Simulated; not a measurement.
# F6FeNb, r2SCAN: a self-consistent calculation at fixed positions

Program: an electronic-structure code (development build), plane waves with its own PAW datasets. The cell matches entry 1000243 of the Crystallography Open Database, at 1.012 times its volume per atom.

## Input

Lengths are in Å, energies in eV and positions fractional. Keys for the starting density, mixing and convergence are left out.

```yaml
crystal:
  lattice:
    - [2.72062205, 1.57075378, 4.70896856]
    - [-2.72062205, 1.57075378, 4.70896856]
    - [0.0, -3.14150757, 4.70896856]
  atoms:
    - { symbol: F, position: [0.3454, 0.1687, 0.7457] }
    - { symbol: F, position: [0.7457, 0.3454, 0.1687] }
    - { symbol: F, position: [0.1687, 0.7457, 0.3454] }
    - { symbol: F, position: [0.6546, 0.8313, 0.2543] }
    - { symbol: F, position: [0.2543, 0.6546, 0.8313] }
    - { symbol: F, position: [0.8313, 0.2543, 0.6546] }
    - { symbol: Fe, position: [0.0, 0.0, 0.0] }
    - { symbol: Nb, position: [0.5, 0.5, 0.5] }
kpoints:
  mp_grid: { grid: [4, 4, 4], shift: [0.0, 0.0, 0.0] }
magnetization:
  spin_polarized: true
scf:
  occupations: { method: fermi_dirac, width: 0.0699 }
hamiltonian:
  pseudopotentials: { kind: paw }
  xc: r2scan
basis:
  ecutwfc: 500
```

## Result

- Free energy: -13913.9274 eV per cell, -1739.2409 eV per atom (its zero depends on the PAW datasets)
- Energy extrapolated to zero smearing: -13913.9197 eV per cell
- Valence electrons: 71
- k-points at the start of the run: 36 (the crystal's symmetry wasn't imposed)
- Spin: collinear
- Total spin moment of the cell: about 3.0 μB

Electrons near each atom are the smooth valence density's integral over a sphere (radii in Å: F 0.96, Fe 1.40, Nb 1.40). The spheres may overlap, only waves up to 11 Å⁻¹ are summed, and the values aren't ionic charges. The spin moments are the program's own, from other spheres that don't overlap.

| Atom | Electrons | Spin moment, μB |
|---|---|---|
| F 1 | 6.77 | 0.02 |
| F 2 | 6.78 | 0.01 |
| F 3 | 6.78 | 0.02 |
| F 4 | 6.77 | 0.02 |
| F 5 | 6.78 | 0.01 |
| F 6 | 6.78 | 0.02 |
| Fe 7 | 15.24 | 3.47 |
| Nb 8 | 11.86 | -0.47 |

Long-wave Fourier components of the smooth valence density, as its integral over the cell times exp(-iG·r), in electrons:

| h k l | d, Å | Re | Im |
|---|---|---|---|
| 1 1 1 | 4.709 | 1.75 | 0.00 |
| 0 0 1 | 4.470 | 2.92 | 0.00 |
| 0 1 0 | 4.470 | 2.92 | 0.00 |
| 1 0 0 | 4.470 | 2.86 | 0.00 |
| 1 1 0 | 3.920 | 29.5 | 0.00 |
| 0 1 1 | 3.920 | 29.5 | 0.00 |
| 1 0 1 | 3.920 | 29.5 | 0.00 |
| 1 1 2 | 2.826 | 9.82 | 0.00 |
| 1 2 1 | 2.826 | 9.81 | 0.00 |
| 2 1 1 | 2.826 | 9.89 | 0.00 |
| 0 1 -1 | 2.721 | 3.54 | 0.00 |
| 1 0 -1 | 2.721 | 3.65 | 0.00 |
| 1 -1 0 | 2.721 | 3.62 | 0.00 |
| 2 2 1 | 2.423 | 4.80 | 0.00 |

This state isn't known to be the ground state.
